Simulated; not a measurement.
# Si2Pt2Th, r2SCAN with spin-orbit coupling: a self-consistent calculation at fixed positions

Program: an electronic-structure code (development build), plane waves with its own PAW datasets. The cell is strained, with displaced atoms. It was generated, and needn't be a real material.

## Input

Lengths are in Å, energies in eV and positions fractional. Keys for the starting density, mixing and convergence are left out.

```yaml
crystal:
  lattice:
    - [-0.041619, 4.282674, -0.040677]
    - [4.269167, -0.041619, 0.04115]
    - [2.066462, 2.167295, -4.97086]
  atoms:
    - { symbol: Si, position: [0.363904, 0.403676, 0.235982] }
    - { symbol: Si, position: [0.739127, 0.675223, 0.714869] }
    - { symbol: Pt, position: [0.762072, 0.298618, 0.499921] }
    - { symbol: Pt, position: [0.259053, 0.706592, 0.501972] }
    - { symbol: Th, position: [0.977824, 0.99003, 0.061635] }
kpoints:
  mp_grid: { grid: [5, 5, 4], shift: [0.0, 0.5, 0.0] }
magnetization:
  noncollinear: true
  spin_orbit: true
scf:
  occupations: { method: fermi_dirac, width: 0.0273 }
hamiltonian:
  pseudopotentials: { kind: paw_fr }
  xc: r2scan
basis:
  ecutwfc: 500
```

## Result

- Free energy: -39518.3643 eV per cell, -7903.6729 eV per atom (its zero depends on the PAW datasets)
- Energy extrapolated to zero smearing: -39518.3606 eV per cell
- Valence electrons: 56
- k-points at the start of the run: 51
- Spin: spinor wavefunctions, with every site's spin moment under 0.01 μB

Electrons near each atom are the smooth valence density's integral over a sphere (radii in Å: Si 1.40, Pt 1.40, Th 1.40). The spheres may overlap, only waves up to 11 Å⁻¹ are summed, and the values aren't ionic charges.

| Atom | Electrons |
|---|---|
| Si 1 | 3.86 |
| Si 2 | 4.27 |
| Pt 3 | 17.38 |
| Pt 4 | 17.54 |
| Th 5 | 8.50 |

Long-wave Fourier components of the smooth valence density, as its integral over the cell times exp(-iG·r), in electrons:

| h k l | d, Å | Re | Im |
|---|---|---|---|
| 0 0 1 | 4.970 | -22.9 | -2.78 |
| 1 0 1 | 3.959 | 2.23 | -0.88 |
| 0 1 0 | 3.949 | -4.15 | 1.12 |
| 1 0 0 | 3.906 | 4.71 | 1.28 |
| 0 1 1 | 3.895 | 10.3 | -1.80 |
| 1 -1 0 | 3.052 | -15.3 | 1.17 |
| 1 1 1 | 2.994 | -15.3 | 0.31 |
| 1 0 2 | 2.644 | 2.84 | -1.70 |
| 0 1 -1 | 2.641 | 9.03 | 0.71 |
| 1 -1 1 | 2.632 | 21.2 | -1.81 |
| 1 0 -1 | 2.597 | 2.99 | 0.83 |
| 0 1 2 | 2.594 | -2.15 | -1.55 |
| 1 -1 -1 | 2.570 | 19.6 | 0.54 |
| 1 1 0 | 2.565 | 19.5 | -0.57 |

This state isn't known to be the ground state.
